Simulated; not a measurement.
# O6Ba2MoFe, r2SCAN: a self-consistent calculation at fixed positions

Program: an electronic-structure code (development build), plane waves with its own PAW datasets. The cell is a known structure type with other elements put in, then strained and with its atoms displaced. It was generated, and needn't be a real material.

## Input

Lengths are in Å, energies in eV and positions fractional. Keys for the starting density, mixing and convergence are left out.

```yaml
crystal:
  lattice:
    - [-9.8e-05, 3.964806, 3.981546]
    - [4.078396, -0.098084, 4.079532]
    - [3.985791, 3.970186, -0.005479]
  atoms:
    - { symbol: O, position: [0.732277, 0.260551, 0.276044] }
    - { symbol: O, position: [0.265431, 0.739677, 0.265485] }
    - { symbol: O, position: [0.267888, 0.72863, 0.739274] }
    - { symbol: O, position: [0.733313, 0.272468, 0.731856] }
    - { symbol: O, position: [0.268531, 0.255544, 0.735038] }
    - { symbol: O, position: [0.740406, 0.742993, 0.256426] }
    - { symbol: Ba, position: [0.246168, 0.25454, 0.258317] }
    - { symbol: Ba, position: [0.746303, 0.751488, 0.744253] }
    - { symbol: Mo, position: [0.48845, 0.504846, 0.506835] }
    - { symbol: Fe, position: [0.007583, 0.002954, 0.995154] }
kpoints:
  mp_grid: { grid: [4, 4, 4], shift: [0.5, 0.5, 0.0] }
magnetization:
  spin_polarized: true
scf:
  occupations: { method: gaussian, width: 0.2859 }
hamiltonian:
  pseudopotentials: { kind: paw }
  xc: r2scan
basis:
  ecutwfc: 500
```

## Result

- Free energy: -24803.6390 eV per cell, -2480.3639 eV per atom (its zero depends on the PAW datasets)
- Energy extrapolated to zero smearing: -24803.6025 eV per cell
- Valence electrons: 86
- k-points at the start of the run: 32
- Spin: collinear
- Total spin moment of the cell: about 4.0 μB

Electrons near each atom are the smooth valence density's integral over a sphere (radii in Å: O 0.95, Ba 1.40, Mo 1.40, Fe 1.40). The spheres may overlap, only waves up to 11 Å⁻¹ are summed, and the values aren't ionic charges. The spin moments are the program's own, from other spheres that don't overlap.

| Atom | Electrons | Spin moment, μB |
|---|---|---|
| O 1 | 5.76 | 0.07 |
| O 2 | 5.80 | 0.07 |
| O 3 | 5.81 | 0.06 |
| O 4 | 5.78 | 0.07 |
| O 5 | 5.79 | 0.08 |
| O 6 | 5.74 | 0.08 |
| Ba 7 | 7.41 | -0.01 |
| Ba 8 | 7.41 | -0.01 |
| Mo 9 | 14.05 | -0.13 |
| Fe 10 | 15.33 | 3.62 |

Long-wave Fourier components of the smooth valence density, as its integral over the cell times exp(-iG·r), in electrons:

| h k l | d, Å | Re | Im |
|---|---|---|---|
| 0 1 0 | 4.761 | 0.31 | 0.05 |
| 0 0 1 | 4.618 | -0.53 | 0.83 |
| 1 0 0 | 4.610 | -0.12 | -1.27 |
| 1 1 1 | 4.609 | 0.86 | -0.42 |
| 1 1 0 | 4.032 | 22.2 | -0.26 |
| 0 1 1 | 4.031 | 22.4 | -0.10 |
| 1 0 1 | 4.015 | 22.4 | -0.75 |
| 1 2 1 | 2.883 | 15.9 | -1.77 |
| 0 1 -1 | 2.881 | 15.9 | 0.81 |
| 1 -1 0 | 2.877 | 16.0 | 0.33 |
| 1 0 -1 | 2.819 | 15.5 | 0.19 |
| 1 1 2 | 2.813 | 15.5 | 0.51 |
| 2 1 1 | 2.809 | 15.3 | -0.01 |
| 1 2 0 | 2.468 | 3.87 | -0.94 |

This state isn't known to be the ground state.
